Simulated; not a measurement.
# F6ZnNb, HSE06: a self-consistent calculation at fixed positions

Program: an electronic-structure code (development build), plane waves with its own PAW datasets. The cell is a known structure type with other elements put in, then strained and with its atoms displaced. It was generated, and needn't be a real material.

## Input

Lengths are in Å, energies in eV and positions fractional. Keys for the starting density, mixing and convergence are left out.

```yaml
crystal:
  lattice:
    - [5.366114, 0.006935, 0.098888]
    - [-2.677051, 4.844692, -0.175806]
    - [-2.59379, 1.483826, 4.356062]
  atoms:
    - { symbol: F, position: [0.385108, 0.987159, 0.173561] }
    - { symbol: F, position: [0.048347, 0.200512, 0.204838] }
    - { symbol: F, position: [0.768507, 0.577833, 0.22088] }
    - { symbol: F, position: [0.615674, 0.033148, 0.786912] }
    - { symbol: F, position: [0.957144, 0.788324, 0.774676] }
    - { symbol: F, position: [0.257398, 0.390122, 0.767711] }
    - { symbol: Zn, position: [0.98348, 0.002126, 0.955748] }
    - { symbol: Nb, position: [0.451444, 0.513362, 0.452803] }
kpoints:
  mp_grid: { grid: [3, 2, 3], shift: [0, 0, 0] }
magnetization:
  spin_polarized: false
scf:
  occupations: { method: fermi_dirac }
hamiltonian:
  pseudopotentials: { kind: paw }
  xc: hse06
basis:
  ecutwfc: 420
```

## Result

The hybrid ran on the mesh above. Its free energy and density were then corrected to a 4×4×4 mesh, by adding the change that a PBE run showed between the two meshes.

- Free energy: -12720.2444 eV per cell, -1590.0306 eV per atom (its zero depends on the PAW datasets)
- Valence electrons: 67
- k-points at the start of the run: 10
- Spin: not polarised

Electrons near each atom are the smooth valence density's integral over a sphere (radii in Å: F 0.96, Zn 1.40, Nb 1.40). The spheres may overlap, only waves up to 11 Å⁻¹ are summed, and the values aren't ionic charges.

| Atom | Electrons |
|---|---|
| F 1 | 6.69 |
| F 2 | 6.70 |
| F 3 | 6.66 |
| F 4 | 6.74 |
| F 5 | 6.75 |
| F 6 | 6.70 |
| Zn 7 | 12.72 |
| Nb 8 | 10.37 |

Long-wave Fourier components of the smooth valence density, as the integral over the cell of the density times exp(-iG·r), in electrons:

| h k l | d, Å | Re | Im |
|---|---|---|---|
| 0 1 0 | 4.634 | 6.68 | -1.09 |
| 1 0 0 | 4.442 | 4.49 | -1.71 |
| 0 0 1 | 4.440 | 10.0 | 0.94 |
| 1 -1 -1 | 4.338 | 6.16 | -3.95 |
| 1 -1 0 | 3.944 | 19.3 | 1.91 |
| 1 0 -1 | 3.828 | 15.5 | -1.14 |
| 0 1 1 | 3.818 | 16.9 | 4.18 |
| 0 1 -1 | 2.817 | 19.2 | -5.81 |
| 1 1 0 | 2.771 | 0.81 | 2.38 |
| 1 -2 -1 | 2.761 | 0.25 | 3.00 |
| 1 0 1 | 2.726 | 12.6 | 4.70 |
| 2 -1 -1 | 2.682 | -3.65 | 4.19 |
| 1 -1 -2 | 2.640 | 11.6 | -4.15 |
| 1 -2 0 | 2.418 | -20.5 | 0.59 |

This state isn't known to be the ground state.
